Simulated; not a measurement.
# Dy2Cl4, PBE +U: a self-consistent calculation at fixed positions

Program: an electronic-structure code (development build), plane waves with its own PAW datasets. The cell is a known structure type with other elements put in, at an estimated volume. It was generated, and needn't be a real material.

## Input

Lengths are in Å, energies in eV and positions fractional. Keys for the starting density, mixing and convergence are left out.

```yaml
crystal:
  lattice:
    - [3.33695502, 3.33695502, 0.0]
    - [-3.33695502, 3.33695502, 0.0]
    - [0.0, 0.0, 6.67391003]
  atoms:
    - { symbol: Dy, position: [0.0, 0.0, 0.0], spin: 4.0 }
    - { symbol: Dy, position: [0.5, 0.5, 0.5], spin: -4.0 }
    - { symbol: Cl, position: [0.5, 0.0, 0.25] }
    - { symbol: Cl, position: [0.0, 0.5, 0.75] }
    - { symbol: Cl, position: [0.5, 0.0, 0.75] }
    - { symbol: Cl, position: [0.0, 0.5, 0.25] }
kpoints:
  mp_grid: { grid: [4, 4, 3], shift: [0.5, 0.5, 0.0] }
magnetization:
  spin_polarized: true
scf:
  occupations: { method: fermi_dirac }
hamiltonian:
  pseudopotentials: { kind: paw }
  xc: pbe
  hubbard:
    projectors: all-electron-ortho-atomic
    sites: [{ species: Dy, l: f, u_eff: 4.74 }]
basis:
  ecutwfc: 420
```

## Result

- Free energy: -25541.1482 eV per cell, -4256.8580 eV per atom (its zero depends on the PAW datasets)
- Energy extrapolated to zero smearing: -25541.1480 eV per cell
- Valence electrons: 68
- k-points at the start of the run: 24 (the crystal's symmetry wasn't imposed)
- Spin: collinear
- Total spin moment of the cell: about 0.0 μB

Electrons near each atom are the smooth valence density's integral over a sphere (radii in Å: Dy 1.40, Cl 1.28). The spheres may overlap, only waves up to 11 Å⁻¹ are summed, and the values aren't ionic charges. The spin moments are the program's own, from other spheres that don't overlap.

| Atom | Electrons | Spin moment, μB |
|---|---|---|
| Dy 1 | 17.92 | 3.99 |
| Dy 2 | 17.92 | -3.99 |
| Cl 3 | 6.30 | 0.00 |
| Cl 4 | 6.30 | 0.00 |
| Cl 5 | 6.30 | 0.00 |
| Cl 6 | 6.30 | 0.00 |

Long-wave Fourier components of the smooth valence density, as the integral over the cell of the density times exp(-iG·r), in electrons:

| h k l | d, Å | Re | Im |
|---|---|---|---|
| 0 1 1 | 3.853 | 29.6 | 0.00 |
| 0 1 -1 | 3.853 | 29.6 | 0.00 |
| 1 0 1 | 3.853 | 29.6 | 0.00 |
| 1 0 -1 | 3.853 | 29.6 | 0.00 |
| 1 1 0 | 3.337 | 11.1 | 0.00 |
| 1 -1 0 | 3.337 | 11.1 | 0.00 |
| 0 0 2 | 3.337 | 11.1 | 0.00 |
| 0 2 0 | 2.360 | 30.3 | 0.00 |
| 2 0 0 | 2.360 | 30.3 | 0.00 |
| 1 1 2 | 2.360 | 30.3 | 0.00 |
| 1 1 -2 | 2.360 | 30.3 | 0.00 |
| 1 -1 2 | 2.360 | 30.3 | 0.00 |
| 1 -1 -2 | 2.360 | 30.3 | 0.00 |
| 1 2 1 | 2.012 | 17.8 | 0.00 |

This state isn't known to be the ground state. An open f shell has many self-consistent states, and a run often ends in a higher one.
